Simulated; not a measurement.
# CaAu2Ge2, PBE with spin-orbit coupling: a self-consistent calculation at fixed positions

Program: an electronic-structure code (development build), plane waves with its own PAW datasets. The cell is strained, with displaced atoms. It was generated, and needn't be a real material.

## Input

Lengths are in Å, energies in eV and positions fractional. Keys for the starting density, mixing and convergence are left out.

```yaml
crystal:
  lattice:
    - [-0.098884, 4.407594, -0.161979]
    - [4.343495, -0.098884, 0.0374]
    - [2.079122, 2.34138, -5.219592]
  atoms:
    - { symbol: Ca, position: [0.00492, 0.007257, 0.003433] }
    - { symbol: Au, position: [0.754288, 0.251212, 0.497108] }
    - { symbol: Au, position: [0.256473, 0.768924, 0.494825] }
    - { symbol: Ge, position: [0.376087, 0.375346, 0.243756] }
    - { symbol: Ge, position: [0.621648, 0.616837, 0.761426] }
kpoints:
  mp_grid: { grid: [5, 5, 4], shift: [0.5, 0.5, 0.5] }
magnetization:
  noncollinear: true
  spin_orbit: true
scf:
  occupations: { method: gaussian, width: 0.2523 }
hamiltonian:
  pseudopotentials: { kind: paw_fr }
  xc: pbe
basis:
  ecutwfc: 420
```

## Result

- Free energy: -36782.6819 eV per cell, -7356.5364 eV per atom (its zero depends on the PAW datasets)
- Energy extrapolated to zero smearing: -36782.6547 eV per cell
- Valence electrons: 76
- k-points at the start of the run: 50
- Spin: spinor wavefunctions, with every site's spin moment under 0.01 μB

Electrons near each atom are the smooth valence density's integral over a sphere (radii in Å: Ca 1.40, Au 1.40, Ge 1.40). The spheres may overlap, only waves up to 11 Å⁻¹ are summed, and the values aren't ionic charges.

| Atom | Electrons |
|---|---|
| Ca 1 | 8.39 |
| Au 2 | 18.04 |
| Au 3 | 18.05 |
| Ge 4 | 13.25 |
| Ge 5 | 13.18 |

Long-wave Fourier components of the smooth valence density, as its integral over the cell times exp(-iG·r), in electrons:

| h k l | d, Å | Re | Im |
|---|---|---|---|
| 0 0 1 | 5.146 | -22.7 | -1.00 |
| 1 0 1 | 4.152 | -9.60 | -0.22 |
| 0 1 0 | 4.020 | -7.70 | -0.81 |
| 0 1 1 | 3.978 | -10.7 | -0.54 |
| 1 0 0 | 3.941 | -9.25 | -0.31 |
| 1 -1 0 | 3.159 | 1.28 | -0.98 |
| 1 1 1 | 3.022 | 1.47 | 1.45 |
| 1 0 2 | 2.805 | 17.2 | -0.69 |
| 1 -1 1 | 2.771 | 28.1 | 1.11 |
| 0 1 -1 | 2.711 | 15.5 | 0.47 |
| 0 1 2 | 2.673 | 17.4 | -0.55 |
| 1 1 2 | 2.652 | 26.9 | -1.57 |
| 1 -1 -1 | 2.620 | 26.1 | 0.27 |
| 1 0 -1 | 2.614 | 16.8 | 0.21 |

This state isn't known to be the ground state.
